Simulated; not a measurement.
# In8Ni2La2, revPBE: a self-consistent calculation at fixed positions

Program: an electronic-structure code (development build), plane waves with its own PAW datasets. The cell is strained, with displaced atoms. It was generated, and needn't be a real material.

## Input

Lengths are in Å, energies in eV and positions fractional. Keys for the starting density, mixing and convergence are left out.

```yaml
crystal:
  lattice:
    - [4.565086, -0.155033, -0.006216]
    - [2.574743, -8.269117, 0.05567]
    - [0.010015, 0.050244, -7.477748]
  atoms:
    - { symbol: In, position: [0.507139, 0.994849, 0.99451] }
    - { symbol: In, position: [0.505258, 0.00531, 0.495688] }
    - { symbol: Ni, position: [0.76894, 0.45467, 0.744361] }
    - { symbol: Ni, position: [0.237456, 0.543454, 0.25202] }
    - { symbol: In, position: [0.313496, 0.377589, 0.958523] }
    - { symbol: In, position: [0.695557, 0.619852, 0.456012] }
    - { symbol: In, position: [0.69512, 0.621969, 0.045964] }
    - { symbol: In, position: [0.299926, 0.376175, 0.53954] }
    - { symbol: La, position: [0.100039, 0.765979, 0.744608] }
    - { symbol: La, position: [0.885701, 0.23711, 0.25361] }
    - { symbol: In, position: [0.933525, 0.154855, 0.744994] }
    - { symbol: In, position: [0.058243, 0.853948, 0.246334] }
kpoints:
  mp_grid: { grid: [4, 3, 3], shift: [0.5, 0.0, 0.5] }
magnetization:
  spin_polarized: false
scf:
  occupations: { method: fermi_dirac }
  lower_state_search: "off"
hamiltonian:
  pseudopotentials: { kind: paw }
  xc: revpbe
basis:
  ecutwfc: 420
```

## Result

- Free energy: -69035.3284 eV per cell, -5752.9440 eV per atom (its zero depends on the PAW datasets)
- Energy extrapolated to zero smearing: -69035.2449 eV per cell
- Valence electrons: 162
- k-points at the start of the run: 18
- Spin: not polarised

Electrons near each atom are the smooth valence density's integral over a sphere (radii in Å: In 1.40, Ni 1.38, La 1.40). The spheres may overlap, only waves up to 11 Å⁻¹ are summed, and the values aren't ionic charges.

| Atom | Electrons |
|---|---|
| In 1 | 11.46 |
| In 2 | 11.46 |
| Ni 3 | 17.64 |
| Ni 4 | 17.63 |
| In 5 | 11.53 |
| In 6 | 11.56 |
| In 7 | 11.53 |
| In 8 | 11.57 |
| La 9 | 8.21 |
| La 10 | 8.23 |
| In 11 | 11.52 |
| In 12 | 11.51 |

Long-wave Fourier components of the smooth valence density, as its integral over the cell times exp(-iG·r), in electrons:

| h k l | d, Å | Re | Im |
|---|---|---|---|
| 0 1 0 | 8.176 | -28.1 | -0.85 |
| 0 0 1 | 7.477 | -1.52 | -0.56 |
| 0 1 -1 | 5.557 | -18.1 | 1.09 |
| 0 1 1 | 5.480 | 19.6 | 1.65 |
| 1 1 0 | 4.471 | -4.15 | 0.97 |
| 1 0 0 | 4.312 | -1.73 | 1.73 |
| 0 2 0 | 4.088 | 28.6 | 0.88 |
| 1 1 -1 | 3.838 | -22.1 | 1.05 |
| 1 1 1 | 3.836 | 22.6 | -0.17 |
| 1 0 1 | 3.747 | -22.0 | 0.62 |
| 0 0 2 | 3.739 | -10.2 | -0.67 |
| 1 0 -1 | 3.724 | 19.9 | -0.91 |
| 1 2 0 | 3.622 | -3.69 | 0.83 |
| 0 2 -1 | 3.608 | 9.94 | 2.53 |

This state isn't known to be the ground state.
